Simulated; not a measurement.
# Cu2Al2O4, PBEsol +U with spin-orbit coupling: a self-consistent calculation at fixed positions

Program: an electronic-structure code (development build), plane waves with its own PAW datasets. The cell is strained, with displaced atoms. It was generated, and needn't be a real material.

## Input

Lengths are in Å, energies in eV and positions fractional. Keys for the starting density, mixing and convergence are left out.

```yaml
crystal:
  lattice:
    - [2.877613, -0.006978, 0.020657]
    - [-1.44485, 2.507078, 0.024789]
    - [0.082603, 0.162153, 11.441828]
  atoms:
    - { symbol: Cu, position: [0.324673, 0.667925, 0.255236], spin: 1, spin_axis: [0.00722, 0.01417, 0.99987] }
    - { symbol: Cu, position: [0.672015, 0.340027, 0.755228], spin: 1, spin_axis: [0.00722, 0.01417, 0.99987] }
    - { symbol: Al, position: [0.002248, 0.987334, 0.996914] }
    - { symbol: Al, position: [0.010379, 0.012946, 0.487304] }
    - { symbol: O, position: [0.334636, 0.707342, 0.075204] }
    - { symbol: O, position: [0.696867, 0.369469, 0.586217] }
    - { symbol: O, position: [0.312001, 0.669622, 0.402882] }
    - { symbol: O, position: [0.689664, 0.29976, 0.918964] }
kpoints:
  mp_grid: { grid: [7, 7, 2], shift: [0.0, 0.0, 0.0] }
magnetization:
  noncollinear: true
  spin_orbit: true
scf:
  occupations: { method: methfessel_paxton, width: 0.1381 }
hamiltonian:
  pseudopotentials: { kind: paw_fr }
  xc: pbesol
  hubbard:
    projectors: all-electron-ortho-atomic
    sites: [{ species: Cu, l: d, u_eff: 4.52 }]
basis:
  ecutwfc: 420
```

## Result

- Free energy: -16475.0260 eV per cell, -2059.3782 eV per atom (its zero depends on the PAW datasets)
- Energy extrapolated to zero smearing: -16475.0260 eV per cell
- Valence electrons: 68
- k-points at the start of the run: 98
- Spin: spinor wavefunctions, with every site's spin moment under 0.01 μB

Electrons near each atom are the smooth valence density's integral over a sphere (radii in Å: Cu 1.40, Al 1.40, O 0.95). The spheres may overlap, only waves up to 11 Å⁻¹ are summed, and the values aren't ionic charges.

| Atom | Electrons |
|---|---|
| Cu 1 | 19.16 |
| Cu 2 | 18.76 |
| Al 3 | 4.24 |
| Al 4 | 3.41 |
| O 5 | 5.83 |
| O 6 | 5.73 |
| O 7 | 5.93 |
| O 8 | 5.87 |

Eigenvalues of the Hubbard occupation matrices (spin and orbital together):

- Cu 1 3d: 0.89 0.89 0.99 0.99 0.99 0.99 1.00 1.00 1.00 1.00
- Cu 2 3d: 0.90 0.90 0.99 0.99 0.99 0.99 1.00 1.00 1.00 1.00

Long-wave Fourier components of the smooth valence density, as the integral over the cell of the density times exp(-iG·r), in electrons:

| h k l | d, Å | Re | Im |
|---|---|---|---|
| 0 0 1 | 11.438 | 0.55 | -0.28 |
| 0 0 2 | 5.719 | -20.5 | 3.10 |
| 0 0 3 | 3.812 | 2.61 | 0.09 |
| 0 0 4 | 2.859 | 20.0 | -4.72 |
| 0 1 0 | 2.503 | -20.2 | 0.98 |
| 1 -1 0 | 2.500 | -23.6 | -0.59 |
| 1 0 0 | 2.489 | -18.1 | 0.19 |
| 0 1 1 | 2.459 | 31.2 | -1.95 |
| 1 0 1 | 2.446 | -31.0 | 0.91 |
| 1 -1 -1 | 2.443 | -29.6 | -1.01 |
| 1 -1 1 | 2.442 | 26.7 | 1.01 |
| 0 1 -1 | 2.431 | -27.3 | -0.03 |
| 1 0 -1 | 2.419 | 29.4 | 0.64 |
| 0 1 2 | 2.317 | 10.6 | -0.73 |

This state isn't known to be the ground state.
